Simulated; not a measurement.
# Pr2O2Te, LDA with spin-orbit coupling: a self-consistent calculation at fixed positions

Program: an electronic-structure code (development build), plane waves with its own PAW datasets. The cell matches entry 1522147 of the Crystallography Open Database, at 0.987 times its volume per atom.

## Input

Lengths are in Å, energies in eV and positions fractional. Keys for the starting density, mixing and convergence are left out.

```yaml
crystal:
  lattice:
    - [0.0, 4.038523, 0.0]
    - [4.038523, 0.0, 0.0]
    - [2.019261, 2.019261, -6.400982]
  atoms:
    - { symbol: Pr, position: [0.34094, 0.34094, 0.31812], spin: 2, spin_axis: [0.0, 1.0, 0.0] }
    - { symbol: Pr, position: [0.65906, 0.65906, 0.68188], spin: 2, spin_axis: [0.0, 1.0, 0.0] }
    - { symbol: O, position: [0.25, 0.75, 0.5] }
    - { symbol: O, position: [0.75, 0.25, 0.5] }
    - { symbol: Te, position: [0.0, 0.0, 0.0] }
kpoints:
  mp_grid: { grid: [5, 5, 3], shift: [0.5, 0.5, 0.0] }
magnetization:
  noncollinear: true
  spin_orbit: true
scf:
  occupations: { method: methfessel_paxton, width: 0.2945 }
hamiltonian:
  pseudopotentials: { kind: paw_fr }
  xc: lda
basis:
  ecutwfc: 420
```

## Result

- Free energy: -21466.3464 eV per cell, -4293.2693 eV per atom (its zero depends on the PAW datasets)
- Energy extrapolated to zero smearing: -21466.3113 eV per cell
- Valence electrons: 54
- k-points at the start of the run: 38
- Spin: spinor wavefunctions
- Total spin moment of the cell: about (0.0, 3.9, 0.0) μB

Electrons near each atom are the smooth valence density's integral over a sphere (radii in Å: Pr 1.40, O 0.95, Te 1.40). The spheres may overlap, only waves up to 11 Å⁻¹ are summed, and the values aren't ionic charges. The spin moments are the program's own, under a smooth weight round each atom that overlaps its neighbours', so an atom can show some of a neighbour's spin and they needn't add up to the total.

| Atom | Electrons | Spin moment (x, y, z), μB |
|---|---|---|
| Pr 1 | 10.50 | 0.01, 1.78, 0.00 |
| Pr 2 | 10.50 | 0.01, 1.78, 0.00 |
| O 3 | 5.68 | 0.00, 0.03, 0.00 |
| O 4 | 5.68 | 0.00, 0.03, 0.00 |
| Te 5 | 14.19 | 0.00, -0.03, 0.00 |

Long-wave Fourier components of the smooth valence density, as its integral over the cell times exp(-iG·r), in electrons:

| h k l | d, Å | Re | Im |
|---|---|---|---|
| 0 0 1 | 6.401 | -6.02 | 0.00 |
| 0 1 0 | 3.851 | 3.29 | 0.00 |
| 1 0 0 | 3.851 | 3.30 | 0.00 |
| 0 1 1 | 3.851 | 3.29 | 0.00 |
| 1 0 1 | 3.851 | 3.30 | 0.00 |
| 0 0 2 | 3.200 | 11.3 | 0.00 |
| 0 1 2 | 2.933 | 20.1 | 0.00 |
| 0 1 -1 | 2.933 | 20.1 | 0.00 |
| 1 0 2 | 2.933 | 20.1 | 0.00 |
| 1 0 -1 | 2.933 | 20.1 | 0.00 |
| 1 -1 0 | 2.856 | 10.7 | 0.00 |
| 1 1 1 | 2.856 | 10.7 | 0.00 |
| 1 1 0 | 2.608 | 12.6 | 0.00 |
| 1 1 2 | 2.608 | 12.6 | 0.00 |

This state isn't known to be the ground state. An open f shell has many self-consistent states, and a run often ends in a higher one.
